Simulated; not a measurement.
# La4C4N4, PBE with spin-orbit coupling: a self-consistent calculation at fixed positions

Program: an electronic-structure code (development build), plane waves with its own PAW datasets. The cell is a known structure type with other elements put in, then strained and with its atoms displaced. It was generated, and needn't be a real material.

## Input

Lengths are in Å, energies in eV and positions fractional. Keys for the starting density, mixing and convergence are left out.

```yaml
crystal:
  lattice:
    - [8.356739, -0.252597, -0.001212]
    - [-0.338216, 10.445183, 0.122006]
    - [-0.000694, 0.052128, 4.482353]
  atoms:
    - { symbol: La, position: [0.466069, 0.366244, 0.253136] }
    - { symbol: La, position: [0.531148, 0.627617, 0.769026] }
    - { symbol: La, position: [0.982025, 0.126527, 0.771227] }
    - { symbol: La, position: [0.018395, 0.879883, 0.233484] }
    - { symbol: C, position: [0.257144, 0.200354, 0.252625] }
    - { symbol: C, position: [0.742144, 0.819545, 0.728978] }
    - { symbol: C, position: [0.780504, 0.294895, 0.754806] }
    - { symbol: C, position: [0.226525, 0.670695, 0.246245] }
    - { symbol: "N", position: [0.142858, 0.087339, 0.25171] }
    - { symbol: "N", position: [0.851721, 0.89986, 0.76759] }
    - { symbol: "N", position: [0.627612, 0.414635, 0.767663] }
    - { symbol: "N", position: [0.369822, 0.593731, 0.238261] }
kpoints:
  mp_grid: { grid: [2, 2, 4], shift: [0.5, 0.5, 0.0] }
magnetization:
  noncollinear: true
  spin_orbit: true
scf:
  occupations: { method: gaussian, width: 0.2371 }
hamiltonian:
  pseudopotentials: { kind: paw_fr }
  xc: pbe
basis:
  ecutwfc: 420
```

## Result

- Free energy: -27555.8809 eV per cell, -2296.3234 eV per atom (its zero depends on the PAW datasets)
- Energy extrapolated to zero smearing: -27555.6848 eV per cell
- Valence electrons: 80
- k-points at the start of the run: 8
- Spin: spinor wavefunctions, with every site's spin moment under 0.01 μB

Electrons near each atom are the smooth valence density's integral over a sphere (radii in Å: La 1.40, C 1.06, N 1.02). The spheres may overlap, only waves up to 11 Å⁻¹ are summed, and the values aren't ionic charges.

| Atom | Electrons |
|---|---|
| La 1 | 8.23 |
| La 2 | 8.24 |
| La 3 | 8.24 |
| La 4 | 8.27 |
| C 5 | 3.73 |
| C 6 | 4.37 |
| C 7 | 3.21 |
| C 8 | 3.53 |
| N 9 | 4.92 |
| N 10 | 5.32 |
| N 11 | 4.62 |
| N 12 | 4.88 |

Long-wave Fourier components of the smooth valence density, as its integral over the cell times exp(-iG·r), in electrons:

| h k l | d, Å | Re | Im |
|---|---|---|---|
| 0 1 0 | 10.428 | 0.34 | -0.70 |
| 1 0 0 | 8.344 | 0.45 | -0.16 |
| 1 -1 0 | 6.724 | 35.1 | 1.14 |
| 1 1 0 | 6.325 | 30.8 | 0.62 |
| 0 2 0 | 5.214 | -2.98 | -0.41 |
| 1 -2 0 | 4.551 | 16.4 | -0.56 |
| 0 0 1 | 4.481 | 3.12 | -0.11 |
| 1 2 0 | 4.303 | -15.7 | -0.38 |
| 2 0 0 | 4.172 | 9.39 | 0.17 |
| 0 1 1 | 4.153 | -0.64 | 0.53 |
| 0 1 -1 | 4.083 | 0.75 | 0.10 |
| 2 -1 0 | 3.960 | 0.05 | 0.02 |
| 1 0 1 | 3.949 | -27.0 | 0.22 |
| 1 0 -1 | 3.947 | 28.1 | 0.48 |

This state isn't known to be the ground state.
